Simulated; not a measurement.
# C2Cr4, a composed functional: a self-consistent calculation at fixed positions

Program: an electronic-structure code (development build), plane waves with its own PAW datasets. The cell is a known structure type with other elements put in, then strained and with its atoms displaced. It was generated, and needn't be a real material.

## Input

Lengths are in Å, energies in eV and positions fractional. Keys for the starting density, mixing and convergence are left out.

```yaml
crystal:
  lattice:
    - [-0.008876, 3.207808, 3.224597]
    - [3.183618, -0.067523, 3.283245]
    - [3.137692, 3.220528, -0.021597]
  atoms:
    - { symbol: C, position: [0.00535, 0.007676, 0.011665] }
    - { symbol: C, position: [0.272208, 0.261968, 0.231613] }
    - { symbol: Cr, position: [0.628626, 0.621467, 0.620401] }
    - { symbol: Cr, position: [0.13378, 0.629848, 0.629235] }
    - { symbol: Cr, position: [0.615132, 0.637436, 0.113234] }
    - { symbol: Cr, position: [0.621276, 0.128261, 0.627713] }
kpoints:
  mp_grid: { grid: [3, 3, 3], shift: [0, 0, 0] }
magnetization:
  spin_polarized: false
scf:
  occupations: { method: fermi_dirac, width: 0.0445 }
hamiltonian:
  pseudopotentials: { kind: paw }
  xc:
    exchange: pbe
    correlation: pbe
    exx: { coeff: 0.219, omega: 0.288 }
basis:
  ecutwfc: 420
```

## Result

The hybrid ran on the mesh above. Its free energy and density were then corrected to a 5×5×5 mesh, by adding the change that a PBE run showed between the two meshes.

- Free energy: -13993.4344 eV per cell, -2332.2391 eV per atom (its zero depends on the PAW datasets)
- Valence electrons: 64
- k-points at the start of the run: 14
- Spin: not polarised

Electrons near each atom are the smooth valence density's integral over a sphere (radii in Å: C 1.06, Cr 1.40). The spheres may overlap, only waves up to 11 Å⁻¹ are summed, and the values aren't ionic charges.

| Atom | Electrons |
|---|---|
| C 1 | 3.22 |
| C 2 | 3.23 |
| Cr 3 | 14.23 |
| Cr 4 | 14.19 |
| Cr 5 | 14.19 |
| Cr 6 | 14.10 |

Long-wave Fourier components of the smooth valence density, as its integral over the cell times exp(-iG·r), in electrons:

| h k l | d, Å | Re | Im |
|---|---|---|---|
| 0 1 0 | 3.790 | -12.1 | 12.8 |
| 0 0 1 | 3.718 | -11.4 | 12.8 |
| 1 0 0 | 3.701 | -13.6 | 11.3 |
| 1 1 1 | 3.687 | -12.7 | -11.9 |
| 1 1 0 | 3.264 | 0.71 | 0.26 |
| 1 0 1 | 3.247 | -0.42 | -0.31 |
| 0 1 1 | 3.165 | 0.33 | -0.36 |
| 0 1 -1 | 2.331 | 3.43 | 0.87 |
| 1 -1 0 | 2.286 | 3.16 | 0.54 |
| 1 2 1 | 2.285 | 3.12 | -1.91 |
| 2 1 1 | 2.274 | 3.20 | 1.57 |
| 1 0 -1 | 2.259 | 3.09 | -0.03 |
| 1 1 2 | 2.247 | 3.07 | -2.98 |
| 1 2 0 | 1.984 | 10.3 | 10.1 |

This state isn't known to be the ground state.
